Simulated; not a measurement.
# Li4, r2SCAN: a self-consistent calculation at fixed positions

Program: an electronic-structure code (development build), plane waves with its own PAW datasets. The cell is strained, with displaced atoms. It was generated, and needn't be a real material.

## Input

Lengths are in Å, energies in eV and positions fractional. Keys for the starting density, mixing and convergence are left out.

```yaml
crystal:
  lattice:
    - [-1.740927, 1.691861, 5.077356]
    - [3.508706, 0.002591, 3.392991]
    - [0.009856, 3.415375, -0.007266]
  atoms:
    - { symbol: Li, position: [0.996701, 0.058834, 0.005172] }
    - { symbol: Li, position: [0.97953, 0.441128, 0.427942] }
    - { symbol: Li, position: [0.47754, 0.310463, 0.746259] }
    - { symbol: Li, position: [0.522226, 0.777214, 0.187981] }
kpoints:
  mp_grid: { grid: [4, 4, 6], shift: [0.0, 0.5, 0.0] }
magnetization:
  spin_polarized: false
scf:
  occupations: { method: fermi_dirac }
  lower_state_search: "off"
hamiltonian:
  pseudopotentials: { kind: paw }
  xc: r2scan
basis:
  ecutwfc: 500
```

## Result

- Free energy: -820.2223 eV per cell, -205.0556 eV per atom (its zero depends on the PAW datasets)
- Energy extrapolated to zero smearing: -820.1944 eV per cell
- Valence electrons: 12
- k-points at the start of the run: 48
- Spin: not polarised

Electrons near each atom are the smooth valence density's integral over a sphere (radii in Å: Li 1.40). The spheres may overlap, only waves up to 11 Å⁻¹ are summed, and the values aren't ionic charges.

| Atom | Electrons |
|---|---|
| Li 1 | 2.51 |
| Li 2 | 2.54 |
| Li 3 | 2.48 |
| Li 4 | 2.49 |

Long-wave Fourier components of the smooth valence density, as its integral over the cell times exp(-iG·r), in electrons:

| h k l | d, Å | Re | Im |
|---|---|---|---|
| 1 0 0 | 4.866 | 0.03 | 0.36 |
| 0 1 0 | 4.421 | -0.46 | -1.52 |
| 1 1 0 | 4.303 | -0.01 | -1.80 |
| 0 0 1 | 3.230 | 0.84 | -0.71 |
| 1 0 1 | 3.216 | 0.16 | -1.05 |
| 1 1 1 | 2.799 | -0.81 | 0.96 |
| 0 1 -1 | 2.797 | 0.27 | 0.86 |
| 1 -1 0 | 2.744 | 0.71 | 1.24 |
| 2 1 0 | 2.660 | 0.81 | -1.65 |
| 0 1 1 | 2.453 | 5.70 | 0.33 |
| 1 2 0 | 2.439 | 5.02 | -1.52 |
| 1 -1 1 | 2.439 | 5.96 | 2.41 |
| 2 0 0 | 2.433 | 6.29 | 0.48 |
| 1 1 -1 | 2.411 | 5.93 | -1.89 |

This state isn't known to be the ground state.
